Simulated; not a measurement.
# Se11Ta6, r2SCAN: a self-consistent calculation at fixed positions

Program: an electronic-structure code (development build), plane waves with its own PAW datasets. The cell is a crystal's, with a point defect. It was generated, and needn't be a real material.

## Input

Lengths are in Å, energies in eV and positions fractional. Keys for the starting density, mixing and convergence are left out.

```yaml
crystal:
  lattice:
    - [0.082003, 6.769537, -0.045238]
    - [2.833343, -1.699032, 6.159578]
    - [9.094532, 1.800812, -0.11768]
  atoms:
    - { symbol: Se, position: [0.094494, 0.303056, 0.666032] }
    - { symbol: Se, position: [0.633103, 0.265132, 0.688689] }
    - { symbol: Se, position: [0.377733, 0.733376, 0.292587] }
    - { symbol: Se, position: [0.871517, 0.69996, 0.297131] }
    - { symbol: Ta, position: [0.156583, 0.01559, 0.260951] }
    - { symbol: Ta, position: [0.707996, 0.008983, 0.274596] }
    - { symbol: Ta, position: [0.332552, 0.993816, 0.682583] }
    - { symbol: Ta, position: [0.825707, 0.983046, 0.692955] }
    - { symbol: Se, position: [0.473419, 0.16148, 0.402245] }
    - { symbol: Se, position: [0.954379, 0.190484, 0.342583] }
    - { symbol: Se, position: [0.060872, 0.801102, 0.627779] }
    - { symbol: Se, position: [0.546385, 0.784115, 0.624286] }
    - { symbol: Ta, position: [0.007581, 0.035853, 0.991261] }
    - { symbol: Ta, position: [0.501578, 0.970564, 0.017394] }
    - { symbol: Se, position: [0.813154, 0.275981, 0.020859] }
    - { symbol: Se, position: [0.173149, 0.729422, 0.009706] }
    - { symbol: Se, position: [0.648998, 0.704178, 0.982065] }
kpoints:
  mp_grid: { grid: [3, 3, 2], shift: [0.0, 0.0, 0.5] }
magnetization:
  spin_polarized: false
scf:
  occupations: { method: cold, width: 0.1655 }
  lower_state_search: "off"
hamiltonian:
  pseudopotentials: { kind: paw }
  xc: r2scan
total_charge: -2
basis:
  ecutwfc: 500
```

## Result

- Free energy: -119907.3720 eV per cell, -7053.3748 eV per atom (its zero depends on the PAW datasets)
- Energy extrapolated to zero smearing: -119907.3718 eV per cell
- Valence electrons: 256
- k-points at the start of the run: 9
- Spin: not polarised

Electrons near each atom are the smooth valence density's integral over a sphere (radii in Å: Se 1.40, Ta 1.40). The spheres may overlap, only waves up to 11 Å⁻¹ are summed, and the values aren't ionic charges.

| Atom | Electrons |
|---|---|
| Se 1 | 15.21 |
| Se 2 | 15.27 |
| Se 3 | 15.44 |
| Se 4 | 15.26 |
| Ta 5 | 11.50 |
| Ta 6 | 11.99 |
| Ta 7 | 11.68 |
| Ta 8 | 11.56 |
| Se 9 | 15.53 |
| Se 10 | 15.86 |
| Se 11 | 15.56 |
| Se 12 | 15.46 |
| Ta 13 | 11.29 |
| Ta 14 | 11.54 |
| Se 15 | 15.54 |
| Se 16 | 15.28 |
| Se 17 | 15.29 |

Long-wave Fourier components of the smooth valence density, as its integral over the cell times exp(-iG·r), in electrons:

| h k l | d, Å | Re | Im |
|---|---|---|---|
| 0 0 1 | 8.273 | -6.63 | -5.26 |
| 0 1 1 | 6.359 | 1.14 | 10.2 |
| 1 0 0 | 6.228 | 7.48 | 16.9 |
| 0 1 0 | 6.181 | 64.4 | 15.5 |
| 1 0 1 | 5.965 | 7.16 | 5.84 |
| 1 -1 0 | 5.404 | -21.8 | 11.6 |
| 1 -1 -1 | 4.709 | -9.68 | 5.36 |
| 0 1 2 | 4.364 | -1.78 | 2.96 |
| 1 -1 1 | 4.360 | -4.80 | 7.66 |
| 1 0 -1 | 4.356 | 4.93 | 15.1 |
| 1 1 1 | 4.228 | 13.2 | -16.3 |
| 0 1 -1 | 4.194 | -15.4 | 18.5 |
| 0 0 2 | 4.136 | -13.1 | -19.8 |
| 1 0 2 | 4.095 | -12.9 | -0.80 |

This state isn't known to be the ground state.
